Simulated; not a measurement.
# Si2CaCu2, PBE: a self-consistent calculation at fixed positions

Program: an electronic-structure code (development build), plane waves with its own PAW datasets. The cell is strained, with displaced atoms. It was generated, and needn't be a real material.

## Input

Lengths are in Å, energies in eV and positions fractional. Keys for the starting density, mixing and convergence are left out.

```yaml
crystal:
  lattice:
    - [-0.066413, 4.180373, 0.071323]
    - [4.238053, -0.066413, 0.014172]
    - [2.06828, 1.968709, -4.897454]
  atoms:
    - { symbol: Si, position: [0.354853, 0.365673, 0.235369] }
    - { symbol: Si, position: [0.590611, 0.618773, 0.79837] }
    - { symbol: Ca, position: [0.972076, 0.009855, 0.008342] }
    - { symbol: Cu, position: [0.759244, 0.23343, 0.497579] }
    - { symbol: Cu, position: [0.218442, 0.713027, 0.538373] }
kpoints:
  mp_grid: { grid: [5, 5, 4], shift: [0.5, 0.0, 0.0] }
magnetization:
  spin_polarized: false
scf:
  occupations: { method: fermi_dirac }
  lower_state_search: "off"
hamiltonian:
  pseudopotentials: { kind: paw }
  xc: pbe
basis:
  ecutwfc: 420
```

## Result

- Free energy: -16340.3830 eV per cell, -3268.0766 eV per atom (its zero depends on the PAW datasets)
- Energy extrapolated to zero smearing: -16340.3622 eV per cell
- Valence electrons: 56
- k-points at the start of the run: 51
- Spin: not polarised

Electrons near each atom are the smooth valence density's integral over a sphere (radii in Å: Si 1.40, Ca 1.40, Cu 1.40). The spheres may overlap, only waves up to 11 Å⁻¹ are summed, and the values aren't ionic charges.

| Atom | Electrons |
|---|---|
| Si 1 | 3.58 |
| Si 2 | 3.57 |
| Ca 3 | 8.48 |
| Cu 4 | 18.57 |
| Cu 5 | 18.55 |

Long-wave Fourier components of the smooth valence density, as its integral over the cell times exp(-iG·r), in electrons:

| h k l | d, Å | Re | Im |
|---|---|---|---|
| 0 0 1 | 4.938 | -24.9 | 3.30 |
| 0 1 0 | 3.904 | 2.04 | -0.91 |
| 1 0 0 | 3.896 | 8.01 | 0.99 |
| 0 1 1 | 3.882 | 1.46 | -0.71 |
| 1 0 1 | 3.799 | 3.67 | 0.63 |
| 1 -1 0 | 3.023 | -21.3 | 4.49 |
| 1 1 1 | 2.928 | -21.1 | -3.03 |
| 1 0 -1 | 2.631 | -1.36 | 0.05 |
| 0 1 -1 | 2.609 | 10.6 | 1.49 |
| 1 -1 -1 | 2.601 | 31.6 | 1.86 |
| 0 1 2 | 2.590 | 10.4 | -1.18 |
| 1 -1 1 | 2.555 | 31.1 | -4.73 |
| 1 1 0 | 2.552 | 30.4 | 6.76 |
| 1 0 2 | 2.542 | 1.79 | 0.87 |

This state isn't known to be the ground state.
